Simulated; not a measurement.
# PrC9H3, PBE: a self-consistent calculation at fixed positions

Program: an electronic-structure code (development build), plane waves with its own PAW datasets. The cell is a known structure type with other elements put in, then strained and with its atoms displaced. It was generated, and needn't be a real material.

## Input

Lengths are in Å, energies in eV and positions fractional. Keys for the starting density, mixing and convergence are left out.

```yaml
crystal:
  lattice:
    - [5.23918, 3.143131, 1.364183]
    - [-5.178065, 3.044148, 1.348679]
    - [-0.055165, -6.177434, 1.334236]
  atoms:
    - { symbol: Pr, position: [0.484974, 0.477747, 0.481852] }
    - { symbol: C, position: [0.366138, 0.376448, 0.769887] }
    - { symbol: C, position: [0.767012, 0.363491, 0.367271] }
    - { symbol: C, position: [0.367565, 0.766187, 0.365474] }
    - { symbol: C, position: [0.068974, 0.065734, 0.812509] }
    - { symbol: C, position: [0.823915, 0.077174, 0.067643] }
    - { symbol: C, position: [0.083717, 0.827679, 0.08018] }
    - { symbol: C, position: [0.092665, 0.093615, 0.639575] }
    - { symbol: C, position: [0.637971, 0.091884, 0.09341] }
    - { symbol: C, position: [0.09987, 0.643201, 0.100696] }
    - { symbol: H, position: [0.863244, 0.863924, 0.354369] }
    - { symbol: H, position: [0.35391, 0.874307, 0.874617] }
    - { symbol: H, position: [0.878119, 0.36059, 0.873002] }
kpoints:
  mp_grid: { grid: [5, 5, 5], shift: [0.0, 0.5, 0.0] }
magnetization:
  spin_polarized: false
scf:
  occupations: { method: fermi_dirac }
  lower_state_search: "off"
hamiltonian:
  pseudopotentials: { kind: paw }
  xc: pbe
basis:
  ecutwfc: 420
```

## Result

- Free energy: -9219.4819 eV per cell, -709.1909 eV per atom (its zero depends on the PAW datasets)
- Energy extrapolated to zero smearing: -9219.3070 eV per cell
- Valence electrons: 52
- k-points at the start of the run: 63
- Spin: not polarised

Electrons near each atom are the smooth valence density's integral over a sphere (radii in Å: Pr 1.40, C 1.06, H 0.66). The spheres may overlap, only waves up to 11 Å⁻¹ are summed, and the values aren't ionic charges.

| Atom | Electrons |
|---|---|
| Pr 1 | 10.64 |
| C 2 | 3.93 |
| C 3 | 4.06 |
| C 4 | 4.12 |
| C 5 | 4.14 |
| C 6 | 4.04 |
| C 7 | 4.18 |
| C 8 | 5.23 |
| C 9 | 5.24 |
| C 10 | 5.40 |
| H 11 | 0.87 |
| H 12 | 0.88 |
| H 13 | 0.89 |

Long-wave Fourier components of the smooth valence density, as its integral over the cell times exp(-iG·r), in electrons:

| h k l | d, Å | Re | Im |
|---|---|---|---|
| 1 0 -1 | 5.359 | 7.09 | -0.50 |
| 0 1 -1 | 5.272 | 7.00 | 0.19 |
| 1 -1 0 | 5.208 | 6.76 | -0.13 |
| 1 0 0 | 3.708 | -1.04 | -2.68 |
| 0 0 1 | 3.703 | -1.09 | -2.70 |
| 0 1 0 | 3.691 | -0.84 | -2.56 |
| 1 1 -2 | 3.090 | -2.66 | 2.07 |
| 1 1 -1 | 3.056 | -8.18 | 9.23 |
| 2 -1 -1 | 3.051 | -3.17 | -2.34 |
| 1 -1 -1 | 3.025 | -8.24 | -9.34 |
| 1 -1 1 | 3.011 | -8.73 | 9.92 |
| 1 -2 1 | 3.003 | -2.89 | 1.45 |
| 2 0 -2 | 2.679 | 13.2 | 0.15 |
| 2 0 -1 | 2.652 | -2.92 | -7.07 |

This state isn't known to be the ground state.
